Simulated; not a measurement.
# Sc2Si2Sm2, PBE +U with spin-orbit coupling: a self-consistent calculation at fixed positions

Program: an electronic-structure code (development build), plane waves with its own PAW datasets. The cell matches entry 1536911 of the Crystallography Open Database, at 1.043 times its volume per atom.

## Input

Lengths are in Å, energies in eV and positions fractional. Keys for the starting density, mixing and convergence are left out.

```yaml
crystal:
  lattice:
    - [0.0, 4.315074, 0.0]
    - [4.315074, 0.0, 0.0]
    - [2.157537, 2.157537, -7.889842]
  atoms:
    - { symbol: Sc, position: [0.5, 0.0, 0.0] }
    - { symbol: Sc, position: [0.0, 0.5, 0.0] }
    - { symbol: Si, position: [0.12, 0.12, 0.76] }
    - { symbol: Si, position: [0.88, 0.88, 0.24] }
    - { symbol: Sm, position: [0.3249, 0.3249, 0.3502], spin: 5, spin_axis: [-0.59102, -0.66956, -0.44986] }
    - { symbol: Sm, position: [0.6751, 0.6751, 0.6498], spin: 5, spin_axis: [-0.59102, -0.66956, -0.44986] }
kpoints:
  mp_grid: { grid: [4, 4, 3], shift: [0.0, 0.0, 0.5] }
magnetization:
  noncollinear: true
  spin_orbit: true
scf:
  occupations: { method: fermi_dirac }
hamiltonian:
  pseudopotentials: { kind: paw_fr }
  xc: pbe
  hubbard:
    projectors: all-electron-ortho-atomic
    sites: [{ species: Sm, l: f, u_eff: 2.25 }]
basis:
  ecutwfc: 420
```

## Result

- Free energy: -22052.1208 eV per cell, -3675.3535 eV per atom (its zero depends on the PAW datasets)
- Energy extrapolated to zero smearing: -22052.0013 eV per cell
- Valence electrons: 62
- k-points at the start of the run: 26
- Spin: spinor wavefunctions
- Total spin moment of the cell: about (-8.4, -8.4, -0.3) μB

Electrons near each atom are the smooth valence density's integral over a sphere (radii in Å: Sc 1.40, Si 1.40, Sm 1.40). The spheres may overlap, only waves up to 11 Å⁻¹ are summed, and the values aren't ionic charges. The spin moments are the program's own, under a smooth weight round each atom that overlaps its neighbours', so an atom can show some of a neighbour's spin and they needn't add up to the total.

| Atom | Electrons | Spin moment (x, y, z), μB |
|---|---|---|
| Sc 1 | 9.57 | -0.03, -0.03, 0.00 |
| Sc 2 | 9.57 | -0.03, -0.03, 0.00 |
| Si 3 | 3.31 | 0.03, 0.03, 0.00 |
| Si 4 | 3.31 | 0.03, 0.03, 0.00 |
| Sm 5 | 13.73 | -3.74, -3.73, -0.13 |
| Sm 6 | 13.73 | -3.74, -3.73, -0.13 |

Eigenvalues of the Hubbard occupation matrices (spin and orbital together):

- Sm 5 4f: 0.00 0.00 0.00 0.00 0.00 0.00 0.00 0.01 0.70 0.98 0.98 0.99 0.99 0.99
- Sm 6 4f: 0.00 0.00 0.00 0.00 0.00 0.00 0.00 0.01 0.70 0.98 0.98 0.99 0.99 0.99

Long-wave Fourier components of the smooth valence density, as its integral over the cell times exp(-iG·r), in electrons:

| h k l | d, Å | Re | Im |
|---|---|---|---|
| 0 0 1 | 7.890 | 3.50 | 0.00 |
| 0 1 0 | 4.162 | -7.05 | 0.00 |
| 0 1 1 | 4.162 | -7.05 | 0.00 |
| 1 0 0 | 4.162 | -7.05 | 0.00 |
| 1 0 1 | 4.162 | -7.05 | 0.00 |
| 0 0 2 | 3.945 | 4.59 | 0.00 |
| 0 1 2 | 3.336 | 17.0 | 0.00 |
| 0 1 -1 | 3.336 | 17.0 | 0.00 |
| 1 0 2 | 3.336 | 17.0 | 0.00 |
| 1 0 -1 | 3.336 | 17.0 | 0.00 |
| 1 1 1 | 3.051 | 7.43 | 0.00 |
| 1 -1 0 | 3.051 | 7.43 | 0.00 |
| 1 1 0 | 2.846 | -21.7 | 0.00 |
| 1 1 2 | 2.846 | -21.7 | 0.00 |

This state isn't known to be the ground state. An open f shell has many self-consistent states, and a run often ends in a higher one.
